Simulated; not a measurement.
# Sb2Ir2Ti2C, a composed functional: a self-consistent calculation at fixed positions

Program: an electronic-structure code (development build), plane waves with its own PAW datasets. The cell is a known structure type with other elements put in, at an estimated volume. It was generated, and needn't be a real material.

## Input

Lengths are in Å, energies in eV and positions fractional. Keys for the starting density, mixing and convergence are left out.

```yaml
crystal:
  lattice:
    - [0.0, 3.988997, 0.0]
    - [3.988997, 0.0, 0.0]
    - [1.994499, 1.994499, -7.952791]
  atoms:
    - { symbol: Sb, position: [0.12149, 0.12149, 0.75702] }
    - { symbol: Sb, position: [0.87851, 0.87851, 0.24298] }
    - { symbol: Ir, position: [0.3188, 0.3188, 0.3624] }
    - { symbol: Ir, position: [0.6812, 0.6812, 0.6376] }
    - { symbol: Ti, position: [0.5, 0.0, 0.0] }
    - { symbol: Ti, position: [0.0, 0.5, 0.0] }
    - { symbol: C, position: [0.5, 0.5, 0.0] }
kpoints:
  mp_grid: { grid: [5, 5, 3], shift: [0.0, 0.0, 0.0] }
magnetization:
  spin_polarized: false
scf:
  occupations: { method: cold, width: 0.1071 }
  lower_state_search: "off"
hamiltonian:
  pseudopotentials: { kind: paw }
  xc: { exchange: { pbe: 0.33, b88: 0.67 }, correlation: lyp }
basis:
  ecutwfc: 420
```

## Result

- Free energy: -42140.8093 eV per cell, -6020.1156 eV per atom (its zero depends on the PAW datasets)
- Energy extrapolated to zero smearing: -42140.8087 eV per cell
- Valence electrons: 92
- k-points at the start of the run: 24
- Spin: not polarised

Electrons near each atom are the smooth valence density's integral over a sphere (radii in Å: Sb 1.40, Ir 1.40, Ti 1.40, C 1.06). The spheres may overlap, only waves up to 11 Å⁻¹ are summed, and the values aren't ionic charges.

| Atom | Electrons |
|---|---|
| Sb 1 | 13.23 |
| Sb 2 | 13.23 |
| Ir 3 | 15.57 |
| Ir 4 | 15.57 |
| Ti 5 | 11.57 |
| Ti 6 | 11.57 |
| C 7 | 4.00 |

Long-wave Fourier components of the smooth valence density, as its integral over the cell times exp(-iG·r), in electrons:

| h k l | d, Å | Re | Im |
|---|---|---|---|
| 0 0 1 | 7.953 | 6.62 | 0.00 |
| 0 0 2 | 3.976 | -4.55 | 0.00 |
| 0 1 1 | 3.869 | 2.12 | 0.00 |
| 1 0 1 | 3.869 | 2.12 | 0.00 |
| 0 1 0 | 3.869 | 2.12 | 0.00 |
| 1 0 0 | 3.869 | 2.12 | 0.00 |
| 0 1 2 | 3.188 | 5.50 | 0.00 |
| 1 0 2 | 3.188 | 5.50 | 0.00 |
| 0 1 -1 | 3.188 | 5.50 | 0.00 |
| 1 0 -1 | 3.188 | 5.50 | 0.00 |
| 1 1 1 | 2.821 | 23.8 | 0.00 |
| 1 -1 0 | 2.821 | 23.8 | 0.00 |
| 1 1 0 | 2.658 | -21.6 | 0.00 |
| 1 1 2 | 2.658 | -21.6 | 0.00 |

This state isn't known to be the ground state.
